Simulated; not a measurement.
# Zr3Pr2, PBE: a self-consistent calculation at fixed positions

Program: an electronic-structure code (development build), plane waves with its own PAW datasets. The cell is a known structure type with other elements put in, at an estimated volume. It was generated, and needn't be a real material.

## Input

Lengths are in Å, energies in eV and positions fractional. Keys for the starting density, mixing and convergence are left out.

```yaml
crystal:
  lattice:
    - [2.38751597, 4.13529415, 0.0]
    - [-2.38751597, 4.13529415, 0.0]
    - [0.0, 0.0, 7.54837177]
  atoms:
    - { symbol: Zr, position: [0.0, 0.0, 0.0] }
    - { symbol: Pr, position: [0.3333, 0.3334, 0.235], spin: 2.0 }
    - { symbol: Pr, position: [0.6667, 0.6666, 0.765], spin: 2.0 }
    - { symbol: Zr, position: [0.3333, 0.3334, 0.63] }
    - { symbol: Zr, position: [0.6667, 0.6666, 0.37] }
kpoints:
  mp_grid: { grid: [4, 4, 3], shift: [0.0, 0.0, 0.5] }
magnetization:
  spin_polarized: true
scf:
  occupations: { method: fermi_dirac }
hamiltonian:
  pseudopotentials: { kind: paw }
  xc: pbe
basis:
  ecutwfc: 420
```

## Result

- Free energy: -26415.9464 eV per cell, -5283.1893 eV per atom (its zero depends on the PAW datasets)
- Energy extrapolated to zero smearing: -26415.6588 eV per cell
- Valence electrons: 62
- k-points at the start of the run: 17
- Spin: collinear
- Total spin moment of the cell: about 6.9 μB

Electrons near each atom are the smooth valence density's integral over a sphere (radii in Å: Zr 1.40, Pr 1.40). The spheres may overlap, only waves up to 11 Å⁻¹ are summed, and the values aren't ionic charges. The spin moments are the program's own, from other spheres that don't overlap.

| Atom | Electrons | Spin moment, μB |
|---|---|---|
| Zr 1 | 9.90 | 0.81 |
| Pr 2 | 10.73 | 2.19 |
| Pr 3 | 10.73 | 2.19 |
| Zr 4 | 10.11 | 0.27 |
| Zr 5 | 10.11 | 0.27 |

Long-wave Fourier components of the smooth valence density, as its integral over the cell times exp(-iG·r), in electrons:

| h k l | d, Å | Re | Im |
|---|---|---|---|
| 0 0 1 | 7.548 | -1.86 | 0.00 |
| 0 1 0 | 4.135 | -8.08 | 0.00 |
| 1 1 0 | 4.135 | -8.06 | 0.00 |
| 1 0 0 | 4.135 | -8.06 | 0.00 |
| 0 0 2 | 3.774 | -8.03 | 0.00 |
| 0 1 1 | 3.627 | 8.14 | 0.00 |
| 0 1 -1 | 3.627 | 14.5 | 0.00 |
| 1 1 1 | 3.627 | 14.5 | 0.00 |
| 1 1 -1 | 3.627 | 8.13 | 0.00 |
| 1 0 1 | 3.627 | 8.13 | 0.00 |
| 1 0 -1 | 3.627 | 14.5 | 0.00 |
| 0 1 2 | 2.788 | -0.19 | 0.00 |
| 0 1 -2 | 2.788 | 21.4 | 0.00 |
| 1 0 2 | 2.788 | -0.20 | 0.00 |

This state isn't known to be the ground state. An open f shell has many self-consistent states, and a run often ends in a higher one.
